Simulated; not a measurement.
# Cs2YCl6NaBr, PBE: a self-consistent calculation at fixed positions

Program: an electronic-structure code (development build), plane waves with its own PAW datasets. The cell is a crystal's, with a point defect. It was generated, and needn't be a real material.

## Input

Lengths are in Å, energies in eV and positions fractional. Keys for the starting density, mixing and convergence are left out.

```yaml
crystal:
  lattice:
    - [-0.167068, 5.518981, 5.411173]
    - [5.396753, -0.065682, 5.309786]
    - [5.553702, 5.574543, -0.22263]
  atoms:
    - { symbol: Cs, position: [0.225214, 0.255236, 0.272455] }
    - { symbol: Cs, position: [0.78377, 0.73793, 0.749367] }
    - { symbol: "Y", position: [0.994423, 0.013904, 0.99002] }
    - { symbol: Cl, position: [0.774452, 0.24802, 0.24248] }
    - { symbol: Cl, position: [0.244044, 0.752319, 0.234432] }
    - { symbol: Cl, position: [0.223691, 0.78532, 0.749826] }
    - { symbol: Cl, position: [0.7329, 0.27945, 0.756853] }
    - { symbol: Cl, position: [0.236709, 0.241446, 0.786175] }
    - { symbol: Cl, position: [0.772248, 0.713655, 0.264123] }
    - { symbol: Na, position: [0.47545, 0.501626, 0.513932] }
    - { symbol: Br, position: [0.969189, 0.036152, 0.683116] }
kpoints:
  mp_grid: { grid: [3, 3, 3], shift: [0.5, 0.5, 0.0] }
magnetization:
  spin_polarized: false
scf:
  occupations: { method: fermi_dirac, width: 0.109 }
  lower_state_search: "off"
hamiltonian:
  pseudopotentials: { kind: paw }
  xc: pbe
total_charge: -1
basis:
  ecutwfc: 420
```

## Result

- Free energy: -25941.8496 eV per cell, -2358.3500 eV per atom (its zero depends on the PAW datasets)
- Energy extrapolated to zero smearing: -25941.7247 eV per cell
- Valence electrons: 88
- k-points at the start of the run: 14
- Spin: not polarised

Electrons near each atom are the smooth valence density's integral over a sphere (radii in Å: Cs 1.40, Y 1.40, Cl 1.28, Na 1.40, Br 1.40). The spheres may overlap, only waves up to 11 Å⁻¹ are summed, and the values aren't ionic charges.

| Atom | Electrons |
|---|---|
| Cs 1 | 6.72 |
| Cs 2 | 6.73 |
| Y 3 | 9.16 |
| Cl 4 | 6.24 |
| Cl 5 | 6.24 |
| Cl 6 | 6.54 |
| Cl 7 | 6.61 |
| Cl 8 | 6.27 |
| Cl 9 | 6.23 |
| Na 10 | 8.24 |
| Br 11 | 7.23 |

Long-wave Fourier components of the smooth valence density, as its integral over the cell times exp(-iG·r), in electrons:

| h k l | d, Å | Re | Im |
|---|---|---|---|
| 0 0 1 | 6.560 | -0.41 | 6.38 |
| 1 0 0 | 6.473 | 11.9 | 0.06 |
| 0 1 0 | 6.314 | 4.81 | -2.10 |
| 1 1 1 | 6.214 | -1.39 | 4.93 |
| 1 0 1 | 5.579 | 12.2 | 3.88 |
| 0 1 1 | 5.551 | 14.4 | 4.73 |
| 1 1 0 | 5.464 | 20.8 | -2.19 |
| 1 0 -1 | 4.014 | 12.6 | -2.81 |
| 0 1 -1 | 3.947 | 11.3 | -5.77 |
| 1 -1 0 | 3.941 | 17.7 | -0.88 |
| 1 1 2 | 3.930 | 10.7 | -5.60 |
| 2 1 1 | 3.861 | 10.6 | 3.62 |
| 1 2 1 | 3.785 | 12.5 | 3.10 |
| 0 1 2 | 3.404 | 0.19 | -1.04 |

This state isn't known to be the ground state.
